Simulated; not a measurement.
# Ce2B4Pd4, PBE: a self-consistent calculation at fixed positions

Program: an electronic-structure code (development build), plane waves with its own PAW datasets. The cell is a known structure type with other elements put in, then strained and with its atoms displaced. It was generated, and needn't be a real material.

## Input

Lengths are in Å, energies in eV and positions fractional. Keys for the starting density, mixing and convergence are left out.

```yaml
crystal:
  lattice:
    - [-3.436553, 4.593506, -0.059998]
    - [3.326608, -0.145151, 4.943854]
    - [3.107477, 4.357849, 0.010635]
  atoms:
    - { symbol: Ce, position: [0.28576, 0.499854, 0.231352] }
    - { symbol: B, position: [0.579117, 0.520569, 0.568387] }
    - { symbol: B, position: [0.93629, 0.514006, 0.891891] }
    - { symbol: B, position: [0.309092, 0.000827, 0.319804] }
    - { symbol: B, position: [0.668283, 0.001176, 0.689795] }
    - { symbol: Ce, position: [0.999711, 0.992809, 0.989082] }
    - { symbol: Pd, position: [0.88498, 0.764927, 0.609954] }
    - { symbol: Pd, position: [0.604132, 0.243895, 0.851044] }
    - { symbol: Pd, position: [0.369749, 0.719048, 0.642957] }
    - { symbol: Pd, position: [0.638636, 0.266708, 0.366985] }
kpoints:
  mp_grid: { grid: [4, 4, 4], shift: [0.5, 0.0, 0.5] }
magnetization:
  spin_polarized: false
scf:
  occupations: { method: fermi_dirac }
  lower_state_search: "off"
hamiltonian:
  pseudopotentials: { kind: paw }
  xc: pbe
basis:
  ecutwfc: 420
```

## Result

- Free energy: -41667.0181 eV per cell, -4166.7018 eV per atom (its zero depends on the PAW datasets)
- Energy extrapolated to zero smearing: -41666.7820 eV per cell
- Valence electrons: 108
- k-points at the start of the run: 32
- Spin: not polarised

Electrons near each atom are the smooth valence density's integral over a sphere (radii in Å: Ce 1.40, B 1.15, Pd 1.40). The spheres may overlap, only waves up to 11 Å⁻¹ are summed, and the values aren't ionic charges.

| Atom | Electrons |
|---|---|
| Ce 1 | 9.40 |
| B 2 | 3.40 |
| B 3 | 3.12 |
| B 4 | 2.95 |
| B 5 | 3.15 |
| Ce 6 | 9.41 |
| Pd 7 | 18.10 |
| Pd 8 | 18.09 |
| Pd 9 | 17.96 |
| Pd 10 | 17.86 |

Long-wave Fourier components of the smooth valence density, as its integral over the cell times exp(-iG·r), in electrons:

| h k l | d, Å | Re | Im |
|---|---|---|---|
| 0 1 0 | 4.907 | -2.50 | 0.57 |
| 1 -1 0 | 4.823 | -9.80 | -15.0 |
| 1 0 0 | 4.726 | -16.1 | 13.5 |
| 0 1 1 | 4.545 | -12.5 | -12.7 |
| 0 0 1 | 4.504 | -15.0 | 17.0 |
| 1 0 1 | 4.467 | 0.06 | -4.81 |
| 1 -1 1 | 3.320 | 3.89 | -0.16 |
| 1 1 1 | 3.287 | -1.22 | -0.54 |
| 1 -1 -1 | 3.265 | 0.33 | 2.26 |
| 1 -2 0 | 2.837 | 22.2 | -21.8 |
| 1 1 0 | 2.778 | 21.8 | 21.0 |
| 0 2 1 | 2.767 | 23.0 | -18.3 |
| 1 -2 -1 | 2.745 | 7.38 | -1.19 |
| 0 1 -1 | 2.740 | 18.7 | -16.9 |

This state isn't known to be the ground state.
